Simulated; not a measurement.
# Fe2Cr4O8, r2SCAN: a self-consistent calculation at fixed positions

Program: an electronic-structure code (development build), plane waves with its own PAW datasets. The cell is a slab in vacuum. It was generated, and needn't be a real material.

## Input

Lengths are in Å, energies in eV and positions fractional. Keys for the starting density, mixing and convergence are left out.

```yaml
crystal:
  lattice:
    - [2.874631, 0.0, 0.0]
    - [0.2088, -9.863043, 0.0]
    - [0.0, 0.0, 20.9647172]
  atoms:
    - { symbol: Fe, position: [0.804683, 0.74826, 0.42258823] }
    - { symbol: Fe, position: [0.838344, 0.244164, 0.51606935] }
    - { symbol: Cr, position: [0.325328, 0.932148, 0.53061865] }
    - { symbol: Cr, position: [0.321423, 0.420207, 0.4054431] }
    - { symbol: Cr, position: [0.329892, 0.081645, 0.41140177] }
    - { symbol: Cr, position: [0.305281, 0.577983, 0.53573148] }
    - { symbol: O, position: [0.802547, 0.9952, 0.47074948] }
    - { symbol: O, position: [0.816796, 0.499597, 0.47079382] }
    - { symbol: O, position: [0.328082, 0.754068, 0.48900734] }
    - { symbol: O, position: [0.333514, 0.251318, 0.45401824] }
    - { symbol: O, position: [0.310645, 0.392693, 0.57749142] }
    - { symbol: O, position: [0.851107, 0.888095, 0.59152254] }
    - { symbol: O, position: [0.864491, 0.622513, 0.5945569] }
    - { symbol: O, position: [0.312182, 0.120461, 0.57012849] }
kpoints:
  mp_grid: { grid: [6, 2, 1], shift: [0.0, 0.0, 0.0] }
magnetization:
  spin_polarized: false
scf:
  occupations: { method: fermi_dirac }
  lower_state_search: "off"
hamiltonian:
  pseudopotentials: { kind: paw }
  xc: r2scan
efield:
  axis: 3
  dipole_correction: true
basis:
  ecutwfc: 500
```

## Result

- Free energy: -27032.0667 eV per cell, -1930.8619 eV per atom (its zero depends on the PAW datasets)
- Energy extrapolated to zero smearing: -27031.6512 eV per cell
- Valence electrons: 136
- k-points at the start of the run: 8
- Spin: not polarised

Electrons near each atom are the smooth valence density's integral over a sphere (radii in Å: Fe 1.40, Cr 1.40, O 0.95). The spheres may overlap, only waves up to 11 Å⁻¹ are summed, and the values aren't ionic charges.

| Atom | Electrons |
|---|---|
| Fe 1 | 15.33 |
| Fe 2 | 15.58 |
| Cr 3 | 14.01 |
| Cr 4 | 13.14 |
| Cr 5 | 13.35 |
| Cr 6 | 13.90 |
| O 7 | 5.71 |
| O 8 | 5.63 |
| O 9 | 5.72 |
| O 10 | 5.78 |
| O 11 | 5.37 |
| O 12 | 5.46 |
| O 13 | 5.49 |
| O 14 | 5.45 |

Long-wave Fourier components of the smooth valence density, as its integral over the cell times exp(-iG·r), in electrons:

| h k l | d, Å | Re | Im |
|---|---|---|---|
| 0 0 1 | 20.965 | -124 | -7.38 |
| 0 0 2 | 10.482 | 92.2 | 11.2 |
| 0 1 0 | 9.863 | 0.74 | -0.84 |
| 0 1 1 | 8.925 | -4.01 | 0.99 |
| 0 1 -1 | 8.925 | 1.63 | 0.99 |
| 0 1 2 | 7.183 | 6.22 | -1.28 |
| 0 1 -2 | 7.183 | -1.69 | -1.61 |
| 0 0 3 | 6.988 | -51.0 | -9.66 |
| 0 1 3 | 5.702 | -6.01 | 1.69 |
| 0 1 -3 | 5.702 | -0.67 | 2.74 |
| 0 0 4 | 5.241 | 12.6 | 3.42 |
| 0 2 0 | 4.931 | 1.41 | -1.83 |
| 0 2 1 | 4.801 | 0.21 | 4.37 |
| 0 2 -1 | 4.801 | -1.19 | -0.56 |

This state isn't known to be the ground state.
